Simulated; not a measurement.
# Eu2Lu2Ni2Se6, r2SCAN: a self-consistent calculation at fixed positions

Program: an electronic-structure code (development build), plane waves with its own PAW datasets. The cell is a known structure type with other elements put in, at an estimated volume. It was generated, and needn't be a real material.

## Input

Lengths are in Å, energies in eV and positions fractional. Keys for the starting density, mixing and convergence are left out.

```yaml
crystal:
  lattice:
    - [4.102527, 0.0, 0.0]
    - [2.051264, -6.82573, 0.0]
    - [0.0, 0.0, -10.622409]
  atoms:
    - { symbol: Eu, position: [0.75518, 0.48964, 0.75] }
    - { symbol: Eu, position: [0.24482, 0.51036, 0.25] }
    - { symbol: Lu, position: [0.0, 0.0, 0.0] }
    - { symbol: Lu, position: [0.0, 0.0, 0.5] }
    - { symbol: Ni, position: [0.47008, 0.05984, 0.75] }
    - { symbol: Ni, position: [0.52992, 0.94016, 0.25] }
    - { symbol: Se, position: [0.08013, 0.83974, 0.75] }
    - { symbol: Se, position: [0.91987, 0.16026, 0.25] }
    - { symbol: Se, position: [0.35886, 0.28228, 0.93912] }
    - { symbol: Se, position: [0.64114, 0.71772, 0.43912] }
    - { symbol: Se, position: [0.64114, 0.71772, 0.06088] }
    - { symbol: Se, position: [0.35886, 0.28228, 0.56088] }
kpoints:
  mp_grid: { grid: [5, 3, 2], shift: [0.5, 0.5, 0.0] }
magnetization:
  spin_polarized: false
scf:
  occupations: { method: fermi_dirac, width: 0.1302 }
hamiltonian:
  pseudopotentials: { kind: paw }
  xc: r2scan
basis:
  ecutwfc: 500
```

## Result

- Free energy: -91611.4915 eV per cell, -7634.2910 eV per atom (its zero depends on the PAW datasets)
- Energy extrapolated to zero smearing: -91611.1641 eV per cell
- Valence electrons: 216
- k-points at the start of the run: 16 (the crystal's symmetry wasn't imposed)
- Spin: not polarised

Electrons near each atom are the smooth valence density's integral over a sphere (radii in Å: Eu 1.40, Lu 1.40, Ni 1.38, Se 1.40). The spheres may overlap, only waves up to 11 Å⁻¹ are summed, and the values aren't ionic charges.

| Atom | Electrons |
|---|---|
| Eu 1 | 14.63 |
| Eu 2 | 14.63 |
| Lu 3 | 22.71 |
| Lu 4 | 22.71 |
| Ni 5 | 17.48 |
| Ni 6 | 17.48 |
| Se 7 | 15.16 |
| Se 8 | 15.16 |
| Se 9 | 15.12 |
| Se 10 | 15.12 |
| Se 11 | 15.12 |
| Se 12 | 15.12 |

Long-wave Fourier components of the smooth valence density, as its integral over the cell times exp(-iG·r), in electrons:

| h k l | d, Å | Re | Im |
|---|---|---|---|
| 0 1 0 | 6.826 | 51.5 | 0.00 |
| 0 1 1 | 5.742 | 10.8 | 0.00 |
| 0 1 -1 | 5.742 | -10.8 | 0.00 |
| 0 0 2 | 5.311 | -4.19 | 0.01 |
| 0 1 2 | 4.192 | 14.0 | -0.01 |
| 0 1 -2 | 4.192 | 14.0 | 0.01 |
| 1 1 0 | 3.929 | 0.11 | 0.00 |
| 1 0 0 | 3.929 | 0.11 | 0.00 |
| 1 1 1 | 3.685 | -9.28 | 0.00 |
| 1 1 -1 | 3.685 | 9.28 | -0.01 |
| 1 0 1 | 3.685 | 9.28 | 0.00 |
| 1 0 -1 | 3.685 | -9.28 | 0.01 |
| 0 2 0 | 3.413 | 25.2 | 0.00 |
| 0 2 1 | 3.249 | -10.9 | 0.00 |

This state isn't known to be the ground state.
